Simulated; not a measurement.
# Tl3, PBE: a self-consistent calculation at fixed positions

Program: an electronic-structure code (development build), plane waves with its own PAW datasets. The cell is a crystal's, with a point defect. It was generated, and needn't be a real material.

## Input

Lengths are in Å, energies in eV and positions fractional. Keys for the starting density, mixing and convergence are left out.

```yaml
crystal:
  lattice:
    - [4.857206, -0.066669, 0.003285]
    - [-0.066669, 4.854698, -0.08205]
    - [0.003285, -0.08205, 4.686016]
  atoms:
    - { symbol: Tl, position: [0.045746, 0.503299, 0.429408] }
    - { symbol: Tl, position: [0.511066, 0.00965, 0.577271] }
    - { symbol: Tl, position: [0.537631, 0.494309, 0.036423] }
kpoints:
  mp_grid: { grid: [4, 4, 4], shift: [0.0, 0.5, 0.0] }
magnetization:
  spin_polarized: false
scf:
  occupations: { method: fermi_dirac }
  lower_state_search: "off"
hamiltonian:
  pseudopotentials: { kind: paw }
  xc: pbe
basis:
  ecutwfc: 420
```

## Result

- Free energy: -34331.8519 eV per cell, -11443.9506 eV per atom (its zero depends on the PAW datasets)
- Energy extrapolated to zero smearing: -34331.8163 eV per cell
- Valence electrons: 39
- k-points at the start of the run: 32
- Spin: not polarised

Electrons near each atom are the smooth valence density's integral over a sphere (radii in Å: Tl 1.40). The spheres may overlap, only waves up to 11 Å⁻¹ are summed, and the values aren't ionic charges.

| Atom | Electrons |
|---|---|
| Tl 1 | 11.23 |
| Tl 2 | 11.21 |
| Tl 3 | 11.25 |

Long-wave Fourier components of the smooth valence density, as its integral over the cell times exp(-iG·r), in electrons:

| h k l | d, Å | Re | Im |
|---|---|---|---|
| 1 0 0 | 4.856 | -10.0 | 0.21 |
| 0 1 0 | 4.851 | -9.91 | -0.75 |
| 0 0 1 | 4.684 | -7.93 | -1.83 |
| 1 -1 0 | 3.480 | -7.93 | 0.03 |
| 0 1 -1 | 3.429 | -7.69 | -8.80 |
| 1 1 0 | 3.386 | -7.44 | 1.81 |
| 1 0 1 | 3.372 | -7.95 | -1.82 |
| 1 0 -1 | 3.370 | -6.38 | 8.35 |
| 0 1 1 | 3.313 | -6.98 | 8.52 |
| 1 -1 1 | 2.828 | 17.7 | -5.02 |
| 1 1 -1 | 2.775 | 16.8 | -1.92 |
| 1 -1 -1 | 2.760 | 16.6 | -1.48 |
| 1 1 1 | 2.714 | 16.7 | -5.26 |
| 2 0 0 | 2.428 | 14.3 | -5.98 |

This state isn't known to be the ground state.
